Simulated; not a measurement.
# Gd, ωPBEh: a self-consistent calculation at fixed positions

Program: an electronic-structure code (development build), plane waves with its own PAW datasets. The cell is a known structure type with other elements put in, at an estimated volume. It was generated, and needn't be a real material.

## Input

Lengths are in Å, energies in eV and positions fractional. Keys for the starting density, mixing and convergence are left out.

```yaml
crystal:
  lattice:
    - [0.0, 2.568816, 2.568816]
    - [2.568816, 0.0, 2.568816]
    - [2.568816, 2.568816, 0.0]
  atoms:
    - { symbol: Gd, position: [0.0, 0.0, 0.0] }
kpoints:
  mp_grid: { grid: [4, 4, 4], shift: [0, 0, 0] }
magnetization:
  spin_polarized: false
scf:
  occupations: { method: fermi_dirac }
hamiltonian:
  pseudopotentials: { kind: paw }
  xc: wpbeh
basis:
  ecutwfc: 420
```

## Result

The hybrid ran on the mesh above. Its free energy and density were then corrected to a 6×6×6 mesh, by adding the change that a PBE run showed between the two meshes.

- Free energy: -9318.7166 eV per cell, -9318.7166 eV per atom (its zero depends on the PAW datasets)
- Valence electrons: 18
- Spin: not polarised

Electrons near each atom are the smooth valence density's integral over a sphere (radii in Å: Gd 1.40). The spheres may overlap, only waves up to 11 Å⁻¹ are summed, and the values aren't ionic charges.

| Atom | Electrons |
|---|---|
| Gd 1 | 15.93 |

Long-wave Fourier components of the smooth valence density, as its integral over the cell times exp(-iG·r), in electrons:

| h k l | d, Å | Re | Im |
|---|---|---|---|
| 0 0 1 | 2.966 | 10.5 | 0.00 |
| 0 1 0 | 2.966 | 10.5 | 0.00 |
| 1 0 0 | 2.966 | 10.5 | 0.00 |
| 1 1 1 | 2.966 | 10.5 | 0.00 |
| 0 1 1 | 2.569 | 9.26 | 0.00 |
| 1 0 1 | 2.569 | 9.26 | 0.00 |
| 1 1 0 | 2.569 | 9.26 | 0.00 |
| 1 1 2 | 1.816 | 5.75 | 0.00 |
| 1 -1 0 | 1.816 | 5.75 | 0.00 |
| 0 1 -1 | 1.816 | 5.75 | 0.00 |
| 1 0 -1 | 1.816 | 5.75 | 0.00 |
| 1 2 1 | 1.816 | 5.75 | 0.00 |
| 2 1 1 | 1.816 | 5.75 | 0.00 |
| 0 1 2 | 1.549 | 4.06 | 0.00 |

A later search on this cell and these settings reached a lower state, so the state above isn't the ground state.
